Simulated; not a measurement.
# I2, PBE: a self-consistent calculation at fixed positions

Program: an electronic-structure code (development build), plane waves with its own PAW datasets. The system is an isolated atom, molecule or cluster in a periodic box.

## Input

Lengths are in Å, energies in eV and positions fractional. Keys for the starting density, mixing and convergence are left out.

```yaml
crystal:
  lattice:
    - [9.315771, 0.0, 0.0]
    - [0.0, 8.545527, 0.0]
    - [0.0, 0.0, 7.690618]
  atoms:
    - { symbol: I, position: [0.726882, 0.017158, 0.042214] }
    - { symbol: I, position: [0.714538, 0.741118, 0.953505] }
kpoints:
  mp_grid: { grid: [1, 1, 1], shift: [0.0, 0.0, 0.0] }
magnetization:
  spin_polarized: false
scf:
  occupations: { method: fermi_dirac }
  lower_state_search: "off"
hamiltonian:
  pseudopotentials: { kind: paw }
  xc: pbe
basis:
  ecutwfc: 420
```

## Result

- Free energy: -15025.0631 eV per cell, -7512.5315 eV per atom (its zero depends on the PAW datasets)
- Energy extrapolated to zero smearing: -15025.0631 eV per cell
- Valence electrons: 34
- k-points at the start of the run: 1
- Spin: not polarised

Electrons near each atom are the smooth valence density's integral over a sphere (radii in Å: I 1.40). The spheres may overlap, only waves up to 11 Å⁻¹ are summed, and the values aren't ionic charges.

| Atom | Electrons |
|---|---|
| I 1 | 15.16 |
| I 2 | 15.16 |

Long-wave Fourier components of the smooth valence density, as its integral over the cell times exp(-iG·r), in electrons:

| h k l | d, Å | Re | Im |
|---|---|---|---|
| 1 0 0 | 9.316 | -5.81 | 31.2 |
| 0 1 0 | 8.546 | 14.8 | 14.1 |
| 0 0 1 | 7.691 | 29.7 | 0.40 |
| 1 1 0 | 6.297 | -14.9 | 10.8 |
| 1 -1 0 | 6.297 | 10.9 | 16.8 |
| 1 0 1 | 5.931 | -5.41 | 27.0 |
| 1 0 -1 | 5.931 | -4.79 | 27.8 |
| 0 1 1 | 5.716 | 8.56 | 8.35 |
| 0 1 -1 | 5.716 | 17.6 | 16.2 |
| 1 1 1 | 4.872 | -8.44 | 5.95 |
| 1 1 -1 | 4.872 | -17.6 | 13.1 |
| 1 -1 1 | 4.872 | 12.3 | 19.6 |
| 1 -1 -1 | 4.872 | 6.80 | 10.2 |
| 2 0 0 | 4.658 | -24.7 | -9.51 |

This state isn't known to be the ground state.
